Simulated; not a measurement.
# AgTi, r2SCAN: a self-consistent calculation at fixed positions

Program: an electronic-structure code (development build), plane waves with its own PAW datasets. The cell matches entry 1509561 of the Crystallography Open Database, at 1.013 times its volume per atom.

## Input

Lengths are in Å, energies in eV and positions fractional. Keys for the starting density, mixing and convergence are left out.

```yaml
crystal:
  lattice:
    - [2.914207, 0.0, 0.0]
    - [0.0, 2.914207, 0.0]
    - [0.0, 0.0, 4.09415]
  atoms:
    - { symbol: Ag, position: [0.0, 0.0, 0.0] }
    - { symbol: Ti, position: [0.5, 0.5, 0.5] }
kpoints:
  mp_grid: { grid: [6, 6, 5], shift: [0.0, 0.0, 0.0] }
magnetization:
  spin_polarized: false
scf:
  occupations: { method: fermi_dirac, width: 0.1121 }
  lower_state_search: "off"
hamiltonian:
  pseudopotentials: { kind: paw }
  xc: r2scan
basis:
  ecutwfc: 500
```

## Result

- Free energy: -10108.1205 eV per cell, -5054.0602 eV per atom (its zero depends on the PAW datasets)
- Energy extrapolated to zero smearing: -10108.0712 eV per cell
- Valence electrons: 31
- k-points at the start of the run: 30
- Spin: not polarised

Electrons near each atom are the smooth valence density's integral over a sphere (radii in Å: Ag 1.40, Ti 1.40). The spheres may overlap, only waves up to 11 Å⁻¹ are summed, and the values aren't ionic charges.

| Atom | Electrons |
|---|---|
| Ag 1 | 18.27 |
| Ti 2 | 10.73 |

Long-wave Fourier components of the smooth valence density, as the integral over the cell of the density times exp(-iG·r), in electrons:

| h k l | d, Å | Re | Im |
|---|---|---|---|
| 0 0 1 | 4.094 | 6.14 | 0.00 |
| 0 1 0 | 2.914 | 5.36 | 0.00 |
| 1 0 0 | 2.914 | 5.36 | 0.00 |
| 0 1 1 | 2.374 | 16.0 | 0.00 |
| 0 1 -1 | 2.374 | 16.0 | 0.00 |
| 1 0 1 | 2.374 | 16.0 | 0.00 |
| 1 0 -1 | 2.374 | 16.0 | 0.00 |
| 1 1 0 | 2.061 | 13.6 | 0.00 |
| 1 -1 0 | 2.061 | 13.6 | 0.00 |
| 0 0 2 | 2.047 | 13.6 | 0.00 |
| 1 1 1 | 1.841 | 3.02 | 0.00 |
| 1 1 -1 | 1.841 | 3.02 | 0.00 |
| 1 -1 1 | 1.841 | 3.02 | 0.00 |
| 1 -1 -1 | 1.841 | 3.02 | 0.00 |

This state isn't known to be the ground state.
